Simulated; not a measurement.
# Zr6Al2Fe, PBE: a self-consistent calculation at fixed positions

Program: an electronic-structure code (development build), plane waves with its own PAW datasets. The cell matches entry 8104156 of the Crystallography Open Database, at 1.013 times its volume per atom.

## Input

Lengths are in Å, energies in eV and positions fractional. Keys for the starting density, mixing and convergence are left out.

```yaml
crystal:
  lattice:
    - [7.956027, 0.0, 0.0]
    - [-3.978014, 6.890125, 0.0]
    - [0.0, 0.0, 3.375287]
  atoms:
    - { symbol: Zr, position: [0.2531, 0.0, 0.5] }
    - { symbol: Zr, position: [0.7469, 0.7469, 0.5] }
    - { symbol: Zr, position: [0.0, 0.2531, 0.5] }
    - { symbol: Al, position: [0.3333, 0.6667, 0.5] }
    - { symbol: Al, position: [0.6667, 0.3333, 0.5] }
    - { symbol: Fe, position: [0.0, 0.0, 0.0] }
    - { symbol: Zr, position: [0.6035, 0.0, 0.0] }
    - { symbol: Zr, position: [0.3965, 0.3965, 0.0] }
    - { symbol: Zr, position: [1.0, 0.6035, 0.0] }
kpoints:
  mp_grid: { grid: [3, 3, 5], shift: [0.0, 0.0, 0.5] }
magnetization:
  spin_polarized: false
scf:
  occupations: { method: fermi_dirac }
  lower_state_search: "off"
hamiltonian:
  pseudopotentials: { kind: paw }
  xc: pbe
basis:
  ecutwfc: 420
```

## Result

- Free energy: -30661.4396 eV per cell, -3406.8266 eV per atom (its zero depends on the PAW datasets)
- Energy extrapolated to zero smearing: -30661.2697 eV per cell
- Valence electrons: 94
- k-points at the start of the run: 12
- Spin: not polarised

Electrons near each atom are the smooth valence density's integral over a sphere (radii in Å: Zr 1.40, Al 1.40, Fe 1.40). The spheres may overlap, only waves up to 11 Å⁻¹ are summed, and the values aren't ionic charges.

| Atom | Electrons |
|---|---|
| Zr 1 | 10.09 |
| Zr 2 | 10.09 |
| Zr 3 | 10.09 |
| Al 4 | 2.20 |
| Al 5 | 2.20 |
| Fe 6 | 15.96 |
| Zr 7 | 9.98 |
| Zr 8 | 9.98 |
| Zr 9 | 9.98 |

Long-wave Fourier components of the smooth valence density, as its integral over the cell times exp(-iG·r), in electrons:

| h k l | d, Å | Re | Im |
|---|---|---|---|
| 0 1 0 | 6.890 | 16.5 | 0.00 |
| 1 0 0 | 6.890 | 16.5 | 0.00 |
| 1 -1 0 | 6.890 | 16.5 | 0.00 |
| 1 1 0 | 3.978 | -2.81 | 1.08 |
| 2 -1 0 | 3.978 | -2.81 | -1.08 |
| 1 -2 0 | 3.978 | -2.81 | 1.08 |
| 0 2 0 | 3.445 | 15.1 | 0.00 |
| 2 0 0 | 3.445 | 15.1 | 0.00 |
| 2 -2 0 | 3.445 | 15.1 | 0.00 |
| 0 0 1 | 3.375 | 10.4 | 0.00 |
| 0 1 1 | 3.031 | 2.93 | 0.00 |
| 0 1 -1 | 3.031 | 2.93 | 0.00 |
| 1 0 1 | 3.031 | 2.93 | 0.00 |
| 1 0 -1 | 3.031 | 2.93 | 0.00 |

This state isn't known to be the ground state.
